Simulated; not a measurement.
# In4Ti5, r2SCAN: a self-consistent calculation at fixed positions

Program: an electronic-structure code (development build), plane waves with its own PAW datasets. The cell is a known structure type with other elements put in, at an estimated volume. It was generated, and needn't be a real material.

## Input

Lengths are in Å, energies in eV and positions fractional. Keys for the starting density, mixing and convergence are left out.

```yaml
crystal:
  lattice:
    - [0.0, 0.0, 3.43600882]
    - [4.98214458, -4.98214458, 1.71800441]
    - [4.98214458, 4.98214458, -1.71800441]
  atoms:
    - { symbol: In, position: [0.28, 0.78, 0.34] }
    - { symbol: In, position: [0.06, 0.66, 0.78] }
    - { symbol: In, position: [0.72, 0.22, 0.66] }
    - { symbol: In, position: [0.94, 0.34, 0.22] }
    - { symbol: Ti, position: [0.38, 0.93, 0.69], spin: 1.0 }
    - { symbol: Ti, position: [0.31, 0.31, 0.93], spin: 1.0 }
    - { symbol: Ti, position: [0.62, 0.07, 0.31], spin: 1.0 }
    - { symbol: Ti, position: [0.69, 0.69, 0.07], spin: -1.0 }
    - { symbol: Ti, position: [0.0, 0.0, 0.0], spin: -1.0 }
kpoints:
  mp_grid: { grid: [6, 3, 3], shift: [0.0, 0.0, 0.0] }
magnetization:
  spin_polarized: true
scf:
  occupations: { method: fermi_dirac, width: 0.1228 }
hamiltonian:
  pseudopotentials: { kind: paw }
  xc: r2scan
basis:
  ecutwfc: 500
```

## Result

- Free energy: -34965.6890 eV per cell, -3885.0766 eV per atom (its zero depends on the PAW datasets)
- Energy extrapolated to zero smearing: -34965.4282 eV per cell
- Valence electrons: 112
- k-points at the start of the run: 28
- Spin: collinear
- Total spin moment of the cell: about -2.0 μB

Electrons near each atom are the smooth valence density's integral over a sphere (radii in Å: In 1.40, Ti 1.40). The spheres may overlap, only waves up to 11 Å⁻¹ are summed, and the values aren't ionic charges. The spin moments are the program's own, from other spheres that don't overlap.

| Atom | Electrons | Spin moment, μB |
|---|---|---|
| In 1 | 11.83 | 0.00 |
| In 2 | 11.83 | 0.00 |
| In 3 | 11.83 | 0.00 |
| In 4 | 11.83 | 0.00 |
| Ti 5 | 11.05 | -0.15 |
| Ti 6 | 11.05 | -0.14 |
| Ti 7 | 11.05 | -0.15 |
| Ti 8 | 11.05 | -0.15 |
| Ti 9 | 11.09 | -0.86 |

Long-wave Fourier components of the smooth valence density, as its integral over the cell times exp(-iG·r), in electrons:

| h k l | d, Å | Re | Im |
|---|---|---|---|
| 0 0 1 | 7.046 | 14.4 | 0.00 |
| 0 1 0 | 7.046 | 14.4 | 0.00 |
| 0 1 1 | 4.982 | -7.43 | 0.00 |
| 0 1 -1 | 4.982 | -7.43 | 0.00 |
| 0 0 2 | 3.523 | -16.6 | 0.00 |
| 0 2 0 | 3.523 | -16.6 | 0.00 |
| 1 0 0 | 3.248 | 2.71 | 0.00 |
| 1 0 -1 | 3.248 | 2.71 | 0.00 |
| 1 1 0 | 3.248 | 2.71 | 0.00 |
| 1 1 -1 | 3.248 | 2.71 | 0.00 |
| 0 1 2 | 3.151 | -3.09 | 0.00 |
| 0 1 -2 | 3.151 | 4.36 | 0.00 |
| 0 2 1 | 3.151 | 4.36 | 0.00 |
| 0 2 -1 | 3.151 | -3.09 | 0.00 |

This state isn't known to be the ground state.
